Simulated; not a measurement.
# MnFe2N6, a composed functional: a self-consistent calculation at fixed positions

Program: an electronic-structure code (development build), plane waves with its own PAW datasets. The cell is a known structure type with other elements put in, at an estimated volume. It was generated, and needn't be a real material.

## Input

Lengths are in Å, energies in eV and positions fractional. Keys for the starting density, mixing and convergence are left out.

```yaml
crystal:
  lattice:
    - [0.0, 3.53864354, 0.0]
    - [4.66842724, -1.76932177, 0.0]
    - [2.45508017, 0.0, -6.21666446]
  atoms:
    - { symbol: Mn, position: [0.0, 0.0, 0.0] }
    - { symbol: Fe, position: [0.8148, 0.6126, 0.6554] }
    - { symbol: Fe, position: [0.2022, 0.3874, 0.3446] }
    - { symbol: "N", position: [0.673, 0.308, 0.89] }
    - { symbol: "N", position: [0.365, 0.692, 0.11] }
    - { symbol: "N", position: [0.978, 0.93, 0.723] }
    - { symbol: "N", position: [0.048, 0.07, 0.277] }
    - { symbol: "N", position: [0.708, 0.384, 0.436] }
    - { symbol: "N", position: [0.324, 0.616, 0.564] }
kpoints:
  mp_grid: { grid: [6, 4, 3], shift: [0.5, 0.5, 0.0] }
magnetization:
  spin_polarized: false
scf:
  occupations: { method: cold, width: 0.1649 }
  lower_state_search: "off"
hamiltonian:
  pseudopotentials: { kind: paw }
  xc: { exchange: { slater: 0.83, rpbe: 0.17 }, correlation: vwn5 }
basis:
  ecutwfc: 420
```

## Result

- Free energy: -14981.4312 eV per cell, -1664.6035 eV per atom (its zero depends on the PAW datasets)
- Energy extrapolated to zero smearing: -14981.4286 eV per cell
- Valence electrons: 77
- k-points at the start of the run: 36
- Spin: not polarised

Electrons near each atom are the smooth valence density's integral over a sphere (radii in Å: Mn 1.40, Fe 1.40, N 1.02). The spheres may overlap, only waves up to 11 Å⁻¹ are summed, and the values aren't ionic charges.

| Atom | Electrons |
|---|---|
| Mn 1 | 14.58 |
| Fe 2 | 17.58 |
| Fe 3 | 17.58 |
| N 4 | 4.69 |
| N 5 | 4.69 |
| N 6 | 4.68 |
| N 7 | 4.68 |
| N 8 | 4.67 |
| N 9 | 4.67 |

Long-wave Fourier components of the smooth valence density, as its integral over the cell times exp(-iG·r), in electrons:

| h k l | d, Å | Re | Im |
|---|---|---|---|
| 0 0 1 | 6.217 | -5.64 | 0.00 |
| 0 1 1 | 4.398 | 10.7 | 0.00 |
| 0 1 0 | 4.342 | -9.58 | 0.00 |
| 1 0 0 | 3.277 | 19.3 | -0.25 |
| 1 -1 0 | 3.277 | 19.3 | -0.25 |
| 0 1 2 | 3.129 | 31.7 | 0.00 |
| 0 0 2 | 3.108 | 1.41 | 0.00 |
| 1 0 1 | 3.080 | -16.1 | 1.70 |
| 1 -1 -1 | 3.080 | -16.1 | 1.70 |
| 0 1 -1 | 3.070 | 34.8 | 0.00 |
| 1 0 -1 | 2.746 | 22.9 | -0.72 |
| 1 -1 1 | 2.746 | 22.9 | -0.72 |
| 1 0 2 | 2.430 | 9.24 | 0.67 |
| 1 -1 -2 | 2.430 | 9.24 | 0.67 |

This state isn't known to be the ground state.
